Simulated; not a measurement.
# K4I4, PBE: a self-consistent calculation at fixed positions

Program: an electronic-structure code (development build), plane waves with its own PAW datasets. The cell is strained, with displaced atoms. It was generated, and needn't be a real material.

## Input

Lengths are in Å, energies in eV and positions fractional. Keys for the starting density, mixing and convergence are left out.

```yaml
crystal:
  lattice:
    - [-7.082765, 3.477737, 3.491835]
    - [3.546709, -3.607594, 7.12418]
    - [3.546974, 3.528567, -0.039646]
  atoms:
    - { symbol: K, position: [0.022384, 0.970228, 0.996335] }
    - { symbol: K, position: [0.029071, 0.48292, 0.553998] }
    - { symbol: K, position: [0.511407, 0.717536, 0.279551] }
    - { symbol: K, position: [0.518558, 0.267221, 0.691598] }
    - { symbol: I, position: [0.240186, 0.337245, 0.202832] }
    - { symbol: I, position: [0.288224, 0.829043, 0.651175] }
    - { symbol: I, position: [0.756948, 0.125896, 0.337482] }
    - { symbol: I, position: [0.780909, 0.626771, 0.912377] }
kpoints:
  mp_grid: { grid: [3, 2, 4], shift: [0.0, 0.5, 0.0] }
magnetization:
  spin_polarized: false
scf:
  occupations: { method: gaussian, width: 0.2127 }
  lower_state_search: "off"
hamiltonian:
  pseudopotentials: { kind: paw }
  xc: pbe
basis:
  ecutwfc: 420
```

## Result

- Free energy: -36214.2891 eV per cell, -4526.7861 eV per atom (its zero depends on the PAW datasets)
- Energy extrapolated to zero smearing: -36214.2891 eV per cell
- Valence electrons: 104
- k-points at the start of the run: 12
- Spin: not polarised

Electrons near each atom are the smooth valence density's integral over a sphere (radii in Å: K 1.40, I 1.40). The spheres may overlap, only waves up to 11 Å⁻¹ are summed, and the values aren't ionic charges.

| Atom | Electrons |
|---|---|
| K 1 | 7.81 |
| K 2 | 7.83 |
| K 3 | 7.83 |
| K 4 | 7.84 |
| I 5 | 15.18 |
| I 6 | 15.15 |
| I 7 | 15.13 |
| I 8 | 15.15 |

Long-wave Fourier components of the smooth valence density, as its integral over the cell times exp(-iG·r), in electrons:

| h k l | d, Å | Re | Im |
|---|---|---|---|
| 0 1 0 | 8.593 | -3.24 | 0.98 |
| 1 0 0 | 8.093 | 0.82 | -0.87 |
| 1 -1 0 | 6.509 | -2.11 | 2.94 |
| 1 1 0 | 5.422 | -0.88 | -0.40 |
| 1 0 -1 | 4.798 | 5.64 | 7.77 |
| 0 0 1 | 4.761 | -2.78 | -4.39 |
| 0 2 0 | 4.296 | -13.5 | -0.99 |
| 0 1 -1 | 4.284 | 15.1 | 8.24 |
| 1 -1 -1 | 4.266 | -2.14 | 0.06 |
| 1 1 -1 | 4.116 | -22.7 | -8.28 |
| 1 -2 0 | 4.116 | -22.4 | 9.14 |
| 0 1 1 | 4.055 | -24.7 | 3.37 |
| 2 0 0 | 4.046 | -23.8 | 3.83 |
| 2 -1 0 | 3.946 | 8.12 | -0.08 |

This state isn't known to be the ground state.
